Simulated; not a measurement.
# Ba2N, PBEsol: a self-consistent calculation at fixed positions

Program: an electronic-structure code (development build), plane waves with its own PAW datasets. The cell is strained, with displaced atoms. It was generated, and needn't be a real material.

## Input

Lengths are in Å, energies in eV and positions fractional. Keys for the starting density, mixing and convergence are left out.

```yaml
crystal:
  lattice:
    - [2.043987, 3.694594, -0.002109]
    - [-1.961393, 3.646908, 0.047449]
    - [-0.119478, -2.398601, 7.54336]
  atoms:
    - { symbol: Ba, position: [0.286785, 0.230193, 0.826099] }
    - { symbol: Ba, position: [0.729669, 0.687503, 0.233962] }
    - { symbol: "N", position: [0.965881, 0.995903, 0.995563] }
kpoints:
  mp_grid: { grid: [5, 5, 3], shift: [0.0, 0.5, 0.5] }
magnetization:
  spin_polarized: false
scf:
  occupations: { method: fermi_dirac }
  lower_state_search: "off"
hamiltonian:
  pseudopotentials: { kind: paw }
  xc: pbesol
basis:
  ecutwfc: 420
```

## Result

- Free energy: -12105.0126 eV per cell, -4035.0042 eV per atom (its zero depends on the PAW datasets)
- Energy extrapolated to zero smearing: -12104.9861 eV per cell
- Valence electrons: 25
- k-points at the start of the run: 38
- Spin: not polarised

Electrons near each atom are the smooth valence density's integral over a sphere (radii in Å: Ba 1.40, N 1.02). The spheres may overlap, only waves up to 11 Å⁻¹ are summed, and the values aren't ionic charges.

| Atom | Electrons |
|---|---|
| Ba 1 | 7.43 |
| Ba 2 | 7.36 |
| N 3 | 4.57 |

Long-wave Fourier components of the smooth valence density, as its integral over the cell times exp(-iG·r), in electrons:

| h k l | d, Å | Re | Im |
|---|---|---|---|
| 0 0 1 | 7.556 | 9.52 | -0.69 |
| 0 0 2 | 3.778 | -3.27 | 3.22 |
| 1 1 -1 | 3.615 | 4.19 | 0.99 |
| 1 1 0 | 3.505 | -4.33 | -0.80 |
| 1 0 0 | 3.499 | 2.38 | 0.90 |
| 0 1 0 | 3.455 | 2.88 | -0.24 |
| 1 0 -1 | 3.403 | -4.51 | -0.42 |
| 0 1 -1 | 3.302 | -3.43 | -3.45 |
| 1 1 -2 | 3.062 | 9.35 | 4.48 |
| 0 1 1 | 3.003 | 9.86 | 0.62 |
| 1 0 1 | 2.987 | 9.37 | -0.59 |
| 1 1 1 | 2.871 | -0.38 | 0.79 |
| 1 0 -2 | 2.817 | 0.95 | -0.23 |
| 0 1 -2 | 2.725 | 1.16 | -1.51 |

This state isn't known to be the ground state.
